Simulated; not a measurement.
# BaF2, PBE: a self-consistent calculation at fixed positions

Program: an electronic-structure code (development build), plane waves with its own PAW datasets. The cell is strained, with displaced atoms. It was generated, and needn't be a real material.

## Input

Lengths are in Å, energies in eV and positions fractional. Keys for the starting density, mixing and convergence are left out.

```yaml
crystal:
  lattice:
    - [-0.030323, 3.033039, 2.959398]
    - [2.959632, -0.089502, 3.018577]
    - [2.933767, 3.066353, -0.063638]
  atoms:
    - { symbol: Ba, position: [0.983164, 0.962094, 0.003816] }
    - { symbol: F, position: [0.250527, 0.202339, 0.281289] }
    - { symbol: F, position: [0.718444, 0.765978, 0.765816] }
kpoints:
  mp_grid: { grid: [5, 5, 5], shift: [0.5, 0.5, 0.5] }
magnetization:
  spin_polarized: false
scf:
  occupations: { method: cold, width: 0.1822 }
  lower_state_search: "off"
hamiltonian:
  pseudopotentials: { kind: paw }
  xc: pbe
basis:
  ecutwfc: 420
```

## Result

- Free energy: -7572.1264 eV per cell, -2524.0421 eV per atom (its zero depends on the PAW datasets)
- Energy extrapolated to zero smearing: -7572.1264 eV per cell
- Valence electrons: 24
- k-points at the start of the run: 63
- Spin: not polarised

Electrons near each atom are the smooth valence density's integral over a sphere (radii in Å: Ba 1.40, F 0.96). The spheres may overlap, only waves up to 11 Å⁻¹ are summed, and the values aren't ionic charges.

| Atom | Electrons |
|---|---|
| Ba 1 | 7.44 |
| F 2 | 6.72 |
| F 3 | 6.73 |

Long-wave Fourier components of the smooth valence density, as its integral over the cell times exp(-iG·r), in electrons:

| h k l | d, Å | Re | Im |
|---|---|---|---|
| 0 1 0 | 3.557 | 6.87 | 1.32 |
| 0 0 1 | 3.517 | 3.95 | -0.04 |
| 1 0 0 | 3.469 | 3.23 | 0.34 |
| 1 1 1 | 3.423 | 3.56 | 1.32 |
| 1 0 1 | 3.092 | -7.52 | 0.86 |
| 1 1 0 | 3.019 | -7.59 | -0.99 |
| 0 1 1 | 2.962 | -7.59 | 1.25 |
| 0 1 -1 | 2.205 | 9.81 | 2.51 |
| 1 -1 0 | 2.159 | 9.68 | -0.21 |
| 1 1 2 | 2.119 | 9.71 | -0.47 |
| 2 1 1 | 2.118 | 9.59 | 1.77 |
| 1 0 -1 | 2.116 | 9.51 | 2.23 |
| 1 2 1 | 2.112 | 9.20 | 1.89 |
| 1 -1 1 | 1.884 | -1.86 | 0.27 |

This state isn't known to be the ground state.
